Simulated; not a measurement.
# O2Sm2Te, PBE with spin-orbit coupling: a self-consistent calculation at fixed positions

Program: an electronic-structure code (development build), plane waves with its own PAW datasets. The cell is strained, with displaced atoms. It was generated, and needn't be a real material.

## Input

Lengths are in Å, energies in eV and positions fractional. Keys for the starting density, mixing and convergence are left out.

```yaml
crystal:
  lattice:
    - [-0.00295, 3.977871, 0.003611]
    - [3.965952, -0.00295, -0.002143]
    - [1.984892, 1.981746, -6.288517]
  atoms:
    - { symbol: O, position: [0.245637, 0.750665, 0.491406] }
    - { symbol: O, position: [0.737817, 0.275773, 0.502449] }
    - { symbol: Sm, position: [0.335811, 0.330505, 0.325839], spin: 5, spin_axis: [0.28826, 0.28781, -0.91327] }
    - { symbol: Sm, position: [0.655831, 0.637879, 0.697431], spin: -5, spin_axis: [0.28826, 0.28781, -0.91327] }
    - { symbol: Te, position: [0.004169, 0.023043, 0.00046] }
kpoints:
  mp_grid: { grid: [5, 5, 3], shift: [0.0, 0.0, 0.0] }
magnetization:
  noncollinear: true
  spin_orbit: true
scf:
  occupations: { method: methfessel_paxton, width: 0.1658 }
hamiltonian:
  pseudopotentials: { kind: paw_fr }
  xc: pbe
basis:
  ecutwfc: 420
```

## Result

- Free energy: -24631.6376 eV per cell, -4926.3275 eV per atom (its zero depends on the PAW datasets)
- Energy extrapolated to zero smearing: -24631.6321 eV per cell
- Valence electrons: 60
- k-points at the start of the run: 75
- Spin: spinor wavefunctions
- Total spin moment of the cell: about (-0.3, 4.2, -9.0) μB

Electrons near each atom are the smooth valence density's integral over a sphere (radii in Å: O 0.95, Sm 1.40, Te 1.40). The spheres may overlap, only waves up to 11 Å⁻¹ are summed, and the values aren't ionic charges. The spin moments are the program's own, under a smooth weight round each atom that overlaps its neighbours', so an atom can show some of a neighbour's spin and they needn't add up to the total.

| Atom | Electrons | Spin moment (x, y, z), μB |
|---|---|---|
| O 1 | 5.71 | 0.00, 0.03, -0.06 |
| O 2 | 5.71 | 0.00, 0.03, -0.06 |
| Sm 3 | 13.84 | -0.03, 2.00, -4.41 |
| Sm 4 | 13.77 | -0.29, 2.11, -4.43 |
| Te 5 | 14.19 | 0.01, -0.06, 0.12 |

Long-wave Fourier components of the smooth valence density, as its integral over the cell times exp(-iG·r), in electrons:

| h k l | d, Å | Re | Im |
|---|---|---|---|
| 0 0 1 | 6.289 | -8.00 | 0.51 |
| 1 0 0 | 3.795 | -0.24 | -0.61 |
| 1 0 1 | 3.791 | -0.72 | 0.21 |
| 0 1 1 | 3.784 | 1.12 | -2.04 |
| 0 1 0 | 3.781 | -1.54 | -2.75 |
| 0 0 2 | 3.145 | 6.67 | 2.16 |
| 1 0 -1 | 2.888 | 26.1 | 1.46 |
| 1 0 2 | 2.883 | 25.8 | -2.21 |
| 0 1 2 | 2.883 | 24.2 | -2.10 |
| 0 1 -1 | 2.880 | 25.5 | 1.46 |
| 1 -1 0 | 2.811 | 16.4 | -1.29 |
| 1 1 1 | 2.807 | 16.3 | -0.58 |
| 1 -1 -1 | 2.568 | 9.65 | 1.89 |
| 1 -1 1 | 2.564 | 10.8 | 2.94 |

This state isn't known to be the ground state. An open f shell has many self-consistent states, and a run often ends in a higher one.
